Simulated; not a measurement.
# Sb2O6, PBE: a self-consistent calculation at fixed positions

Program: an electronic-structure code (development build), plane waves with its own PAW datasets. The cell is a known structure type with other elements put in, at an estimated volume. It was generated, and needn't be a real material.

## Input

Lengths are in Å, energies in eV and positions fractional. Keys for the starting density, mixing and convergence are left out.

```yaml
crystal:
  lattice:
    - [5.017286, 0.0, 0.0]
    - [0.0, 4.033522, 0.0]
    - [0.0, 0.0, 4.24453]
  atoms:
    - { symbol: Sb, position: [0.0, 0.0, 0.33] }
    - { symbol: Sb, position: [0.5, 0.5, 0.67] }
    - { symbol: O, position: [0.25, 0.0, 0.833] }
    - { symbol: O, position: [0.75, 0.0, 0.833] }
    - { symbol: O, position: [0.75, 0.5, 0.167] }
    - { symbol: O, position: [0.25, 0.5, 0.167] }
    - { symbol: O, position: [0.0, 0.5, 0.67] }
    - { symbol: O, position: [0.5, 0.0, 0.33] }
kpoints:
  mp_grid: { grid: [4, 5, 4], shift: [0.5, 0.0, 0.5] }
magnetization:
  spin_polarized: false
scf:
  occupations: { method: fermi_dirac }
  lower_state_search: "off"
hamiltonian:
  pseudopotentials: { kind: paw }
  xc: pbe
basis:
  ecutwfc: 420
```

## Result

- Free energy: -16356.2671 eV per cell, -2044.5334 eV per atom (its zero depends on the PAW datasets)
- Energy extrapolated to zero smearing: -16356.0854 eV per cell
- Valence electrons: 66
- k-points at the start of the run: 12
- Spin: not polarised

Electrons near each atom are the smooth valence density's integral over a sphere (radii in Å: Sb 1.40, O 0.95). The spheres may overlap, only waves up to 11 Å⁻¹ are summed, and the values aren't ionic charges.

| Atom | Electrons |
|---|---|
| Sb 1 | 12.64 |
| Sb 2 | 12.64 |
| O 3 | 5.41 |
| O 4 | 5.41 |
| O 5 | 5.41 |
| O 6 | 5.41 |
| O 7 | 5.40 |
| O 8 | 5.40 |

Long-wave Fourier components of the smooth valence density, as its integral over the cell times exp(-iG·r), in electrons:

| h k l | d, Å | Re | Im |
|---|---|---|---|
| 0 0 1 | 4.245 | -5.18 | 0.00 |
| 1 0 1 | 3.240 | 0.00 | -8.09 |
| 1 0 -1 | 3.240 | 0.00 | 8.09 |
| 1 1 0 | 3.144 | 8.97 | 0.00 |
| 1 -1 0 | 3.144 | 8.97 | 0.00 |
| 0 1 1 | 2.924 | 0.00 | -7.53 |
| 0 1 -1 | 2.924 | 0.00 | 7.53 |
| 1 1 1 | 2.526 | -3.55 | 0.00 |
| 1 1 -1 | 2.526 | -3.55 | 0.00 |
| 1 -1 1 | 2.526 | -3.55 | 0.00 |
| 1 -1 -1 | 2.526 | -3.55 | 0.00 |
| 2 0 0 | 2.509 | 7.33 | 0.00 |
| 2 0 1 | 2.160 | -15.8 | 0.00 |
| 2 0 -1 | 2.160 | -15.8 | 0.00 |

This state isn't known to be the ground state.
